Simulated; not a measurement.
# Ru2O4, r2SCAN with spin-orbit coupling: a self-consistent calculation at fixed positions

Program: an electronic-structure code (development build), plane waves with its own PAW datasets. The cell is strained, with displaced atoms. It was generated, and needn't be a real material.

## Input

Lengths are in Å, energies in eV and positions fractional. Keys for the starting density, mixing and convergence are left out.

```yaml
crystal:
  lattice:
    - [4.501672, 0.0362, 0.041296]
    - [0.0362, 4.412658, -0.027113]
    - [0.028551, -0.018745, 3.131067]
  atoms:
    - { symbol: Ru, position: [0.026763, 0.025702, 0.01725], spin: 2, spin_axis: [0.00912, -0.00599, 0.99994] }
    - { symbol: Ru, position: [0.476518, 0.493281, 0.518804], spin: -2, spin_axis: [0.00912, -0.00599, 0.99994] }
    - { symbol: O, position: [0.303287, 0.317302, 0.008293] }
    - { symbol: O, position: [0.182577, 0.791475, 0.516493] }
    - { symbol: O, position: [0.695528, 0.703658, 0.008607] }
    - { symbol: O, position: [0.784349, 0.153849, 0.480478] }
kpoints:
  mp_grid: { grid: [4, 4, 6], shift: [0.5, 0.0, 0.5] }
magnetization:
  noncollinear: true
  spin_orbit: true
scf:
  occupations: { method: methfessel_paxton, width: 0.0194 }
hamiltonian:
  pseudopotentials: { kind: paw_fr }
  xc: r2scan
basis:
  ecutwfc: 500
```

## Result

- Free energy: -14038.2664 eV per cell, -2339.7111 eV per atom (its zero depends on the PAW datasets)
- Energy extrapolated to zero smearing: -14038.2664 eV per cell
- Valence electrons: 56
- k-points at the start of the run: 96
- Spin: spinor wavefunctions
- Total spin moment of the cell: about (0.0, 0.0, 0.0) μB

Electrons near each atom are the smooth valence density's integral over a sphere (radii in Å: Ru 1.40, O 0.95). The spheres may overlap, only waves up to 11 Å⁻¹ are summed, and the values aren't ionic charges. The spin moments are the program's own, under a smooth weight round each atom that overlaps its neighbours', so an atom can show some of a neighbour's spin and they needn't add up to the total.

| Atom | Electrons | Spin moment (x, y, z), μB |
|---|---|---|
| Ru 1 | 15.94 | 0.01, 0.00, 0.87 |
| Ru 2 | 15.87 | -0.01, 0.00, -0.83 |
| O 3 | 5.92 | 0.00, 0.00, 0.03 |
| O 4 | 5.82 | 0.00, 0.00, -0.03 |
| O 5 | 5.67 | 0.00, 0.00, -0.04 |
| O 6 | 5.76 | 0.00, 0.00, 0.07 |

Long-wave Fourier components of the smooth valence density, as the integral over the cell of the density times exp(-iG·r), in electrons:

| h k l | d, Å | Re | Im |
|---|---|---|---|
| 1 0 0 | 4.501 | -0.27 | -3.44 |
| 0 1 0 | 4.412 | 0.51 | -1.41 |
| 1 1 0 | 3.177 | 20.8 | 1.50 |
| 0 0 1 | 3.131 | 0.05 | -0.48 |
| 1 -1 0 | 3.125 | 21.9 | 2.06 |
| 1 0 1 | 2.592 | 11.9 | -2.05 |
| 0 1 -1 | 2.568 | 10.9 | 0.51 |
| 1 0 -1 | 2.548 | 9.93 | 1.19 |
| 0 1 1 | 2.538 | 9.01 | -3.15 |
| 2 0 0 | 2.250 | 2.29 | -1.44 |
| 1 -1 1 | 2.236 | 12.3 | -0.91 |
| 1 1 1 | 2.234 | -12.3 | -4.75 |
| 1 1 -1 | 2.225 | -11.6 | -5.35 |
| 0 2 0 | 2.206 | 3.86 | -2.36 |

This state isn't known to be the ground state.
